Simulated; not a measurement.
# Eu2N2, PBEsol: a self-consistent calculation at fixed positions

Program: an electronic-structure code (development build), plane waves with its own PAW datasets. The cell is a known structure type with other elements put in, at an estimated volume. It was generated, and needn't be a real material.

## Input

Lengths are in Å, energies in eV and positions fractional. Keys for the starting density, mixing and convergence are left out.

```yaml
crystal:
  lattice:
    - [4.83622791, 2.41811396, 2.41811396]
    - [2.41811396, 4.83622791, 2.41811396]
    - [2.41811396, 2.41811396, 4.83622791]
  atoms:
    - { symbol: Eu, position: [0.0, 0.0, 0.0], spin: 6.0 }
    - { symbol: Eu, position: [0.5, 0.5, 0.5], spin: 6.0 }
    - { symbol: "N", position: [0.25, 0.25, 0.25] }
    - { symbol: "N", position: [0.75, 0.75, 0.75] }
kpoints:
  mp_grid: { grid: [6, 6, 6], shift: [0.5, 0.5, 0.5] }
magnetization:
  spin_polarized: true
scf:
  occupations: { method: fermi_dirac, width: 0.0369 }
hamiltonian:
  pseudopotentials: { kind: paw }
  xc: pbesol
basis:
  ecutwfc: 420
```

## Result

- Free energy: -18090.2260 eV per cell, -4522.5565 eV per atom (its zero depends on the PAW datasets)
- Energy extrapolated to zero smearing: -18090.2124 eV per cell
- Valence electrons: 44
- k-points at the start of the run: 28
- Spin: collinear
- Total spin moment of the cell: about 12.0 μB

Electrons near each atom are the smooth valence density's integral over a sphere (radii in Å: Eu 1.40, N 1.02). The spheres may overlap, only waves up to 11 Å⁻¹ are summed, and the values aren't ionic charges. The spin moments are the program's own, from other spheres that don't overlap.

| Atom | Electrons | Spin moment, μB |
|---|---|---|
| Eu 1 | 15.03 | 6.04 |
| Eu 2 | 15.03 | 6.04 |
| N 3 | 4.83 | -0.35 |
| N 4 | 4.83 | -0.35 |

Long-wave Fourier components of the smooth valence density, as its integral over the cell times exp(-iG·r), in electrons:

| h k l | d, Å | Re | Im |
|---|---|---|---|
| 2 2 2 | 2.792 | 11.5 | 0.00 |
| 0 1 1 | 2.792 | 11.5 | 0.00 |
| 1 0 1 | 2.792 | 11.5 | 0.00 |
| 1 1 0 | 2.792 | 11.5 | 0.00 |
| 1 1 2 | 2.418 | 20.9 | 0.00 |
| 1 2 1 | 2.418 | 20.9 | 0.00 |
| 2 1 1 | 2.418 | 20.9 | 0.00 |
| 2 3 3 | 1.710 | 11.5 | 0.00 |
| 3 3 2 | 1.710 | 11.5 | 0.00 |
| 3 2 3 | 1.710 | 11.5 | 0.00 |
| 0 1 -1 | 1.710 | 11.5 | 0.00 |
| 1 0 -1 | 1.710 | 11.5 | 0.00 |
| 1 -1 0 | 1.710 | 11.5 | 0.00 |
| 3 3 4 | 1.458 | 4.07 | 0.00 |

This state isn't known to be the ground state.
